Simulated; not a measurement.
# Li6Ni6, PBEsol: a self-consistent calculation at fixed positions

Program: an electronic-structure code (development build), plane waves with its own PAW datasets. The cell is a known structure type with other elements put in, at an estimated volume. It was generated, and needn't be a real material.

## Input

Lengths are in Å, energies in eV and positions fractional. Keys for the starting density, mixing and convergence are left out.

```yaml
crystal:
  lattice:
    - [6.182343, 0.0, 0.0]
    - [-3.091171, 5.354068, 0.0]
    - [0.0, 0.0, 4.658393]
  atoms:
    - { symbol: Li, position: [0.645, 0.0, 0.5] }
    - { symbol: Li, position: [0.355, 0.355, 0.5] }
    - { symbol: Li, position: [0.0, 0.645, 0.5] }
    - { symbol: Ni, position: [0.0, 0.0, 0.29] }
    - { symbol: Ni, position: [0.0, 0.0, 0.71] }
    - { symbol: Ni, position: [0.3333, 0.6667, 0.21] }
    - { symbol: Ni, position: [0.3334, 0.6667, 0.79] }
    - { symbol: Ni, position: [0.6667, 0.3333, 0.21] }
    - { symbol: Ni, position: [0.6667, 0.3334, 0.79] }
    - { symbol: Li, position: [0.31, 0.0, 0.0] }
    - { symbol: Li, position: [0.69, 0.69, 0.0] }
    - { symbol: Li, position: [0.0, 0.31, 0.0] }
kpoints:
  mp_grid: { grid: [4, 4, 4], shift: [0.0, 0.0, 0.0] }
magnetization:
  spin_polarized: false
scf:
  occupations: { method: gaussian, width: 0.0111 }
  lower_state_search: "off"
hamiltonian:
  pseudopotentials: { kind: paw }
  xc: pbesol
basis:
  ecutwfc: 420
```

## Result

- Free energy: -36038.6466 eV per cell, -3003.2206 eV per atom (its zero depends on the PAW datasets)
- Energy extrapolated to zero smearing: -36038.6453 eV per cell
- Valence electrons: 126
- k-points at the start of the run: 24
- Spin: not polarised

Electrons near each atom are the smooth valence density's integral over a sphere (radii in Å: Li 1.40, Ni 1.38). The spheres may overlap, only waves up to 11 Å⁻¹ are summed, and the values aren't ionic charges.

| Atom | Electrons |
|---|---|
| Li 1 | 3.12 |
| Li 2 | 3.12 |
| Li 3 | 3.12 |
| Ni 4 | 17.89 |
| Ni 5 | 17.89 |
| Ni 6 | 17.87 |
| Ni 7 | 17.87 |
| Ni 8 | 17.87 |
| Ni 9 | 17.87 |
| Li 10 | 3.27 |
| Li 11 | 3.27 |
| Li 12 | 3.27 |

Long-wave Fourier components of the smooth valence density, as its integral over the cell times exp(-iG·r), in electrons:

| h k l | d, Å | Re | Im |
|---|---|---|---|
| 1 0 0 | 5.354 | 0.11 | 0.01 |
| 0 1 0 | 5.354 | 0.11 | 0.01 |
| 1 -1 0 | 5.354 | 0.10 | 0.00 |
| 0 0 1 | 4.658 | 7.97 | 0.00 |
| 1 0 1 | 3.514 | -13.6 | -0.01 |
| 1 0 -1 | 3.514 | -13.6 | 0.01 |
| 0 1 1 | 3.514 | -13.6 | -0.01 |
| 0 1 -1 | 3.514 | -13.6 | 0.01 |
| 1 -1 1 | 3.514 | -13.6 | 0.02 |
| 1 -1 -1 | 3.514 | -13.6 | -0.02 |
| 1 1 0 | 3.091 | 77.0 | -0.03 |
| 1 -2 0 | 3.091 | 77.0 | 0.00 |
| 2 -1 0 | 3.091 | 77.0 | 0.00 |
| 2 0 0 | 2.677 | 0.07 | 0.01 |

This state isn't known to be the ground state.
